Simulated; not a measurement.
# As8Au2Rb2, r2SCAN: a self-consistent calculation at fixed positions

Program: an electronic-structure code (development build), plane waves with its own PAW datasets. The cell is a known structure type with other elements put in, at an estimated volume. It was generated, and needn't be a real material.

## Input

Lengths are in Å, energies in eV and positions fractional. Keys for the starting density, mixing and convergence are left out.

```yaml
crystal:
  lattice:
    - [5.977026, 0.0, 5.901947]
    - [0.0, 5.77397, 0.0]
    - [-3.592675, 0.0, 5.901947]
  atoms:
    - { symbol: As, position: [0.1183, 0.9835, 0.26] }
    - { symbol: As, position: [0.3817, 0.4835, 0.24] }
    - { symbol: As, position: [0.8817, 0.0165, 0.74] }
    - { symbol: As, position: [0.6183, 0.5165, 0.76] }
    - { symbol: As, position: [0.1691, 0.2949, 0.8728] }
    - { symbol: As, position: [0.3309, 0.7949, 0.6272] }
    - { symbol: As, position: [0.8309, 0.7051, 0.1272] }
    - { symbol: As, position: [0.6691, 0.2051, 0.3728] }
    - { symbol: Au, position: [0.0, 0.0, 0.0] }
    - { symbol: Au, position: [0.5, 0.5, 0.5] }
    - { symbol: Rb, position: [0.0, 0.5, 0.5] }
    - { symbol: Rb, position: [0.5, 0.0, 0.0] }
kpoints:
  mp_grid: { grid: [3, 3, 3], shift: [0.0, 0.5, 0.0] }
magnetization:
  spin_polarized: false
scf:
  occupations: { method: fermi_dirac, width: 0.0222 }
  lower_state_search: "off"
hamiltonian:
  pseudopotentials: { kind: paw }
  xc: r2scan
basis:
  ecutwfc: 500
```

## Result

- Free energy: -71790.2612 eV per cell, -5982.5218 eV per atom (its zero depends on the PAW datasets)
- Energy extrapolated to zero smearing: -71790.2560 eV per cell
- Valence electrons: 176
- k-points at the start of the run: 10
- Spin: not polarised

Electrons near each atom are the smooth valence density's integral over a sphere (radii in Å: As 1.40, Au 1.40, Rb 1.40). The spheres may overlap, only waves up to 11 Å⁻¹ are summed, and the values aren't ionic charges.

| Atom | Electrons |
|---|---|
| As 1 | 14.00 |
| As 2 | 14.00 |
| As 3 | 14.00 |
| As 4 | 14.00 |
| As 5 | 13.95 |
| As 6 | 13.95 |
| As 7 | 13.95 |
| As 8 | 13.95 |
| Au 9 | 18.59 |
| Au 10 | 18.59 |
| Rb 11 | 7.51 |
| Rb 12 | 7.51 |

Long-wave Fourier components of the smooth valence density, as its integral over the cell times exp(-iG·r), in electrons:

| h k l | d, Å | Re | Im |
|---|---|---|---|
| 1 0 1 | 5.902 | 31.9 | 0.00 |
| 1 1 0 | 4.716 | 47.9 | 0.00 |
| 1 -1 0 | 4.716 | 47.9 | 0.00 |
| 1 0 -1 | 4.690 | 35.2 | 0.00 |
| 0 1 1 | 4.380 | 29.1 | 0.00 |
| 0 1 -1 | 4.380 | 29.1 | 0.00 |
| 1 1 1 | 4.127 | -8.46 | 0.00 |
| 1 -1 1 | 4.127 | 8.46 | 0.00 |
| 2 0 0 | 4.087 | 19.1 | 0.00 |
| 1 1 -1 | 3.640 | -44.6 | 0.00 |
| 1 -1 -1 | 3.640 | 44.6 | 0.00 |
| 0 0 2 | 3.362 | -8.68 | 0.00 |
| 2 1 0 | 3.336 | -30.3 | 0.00 |
| 2 -1 0 | 3.336 | 30.3 | 0.00 |

This state isn't known to be the ground state.
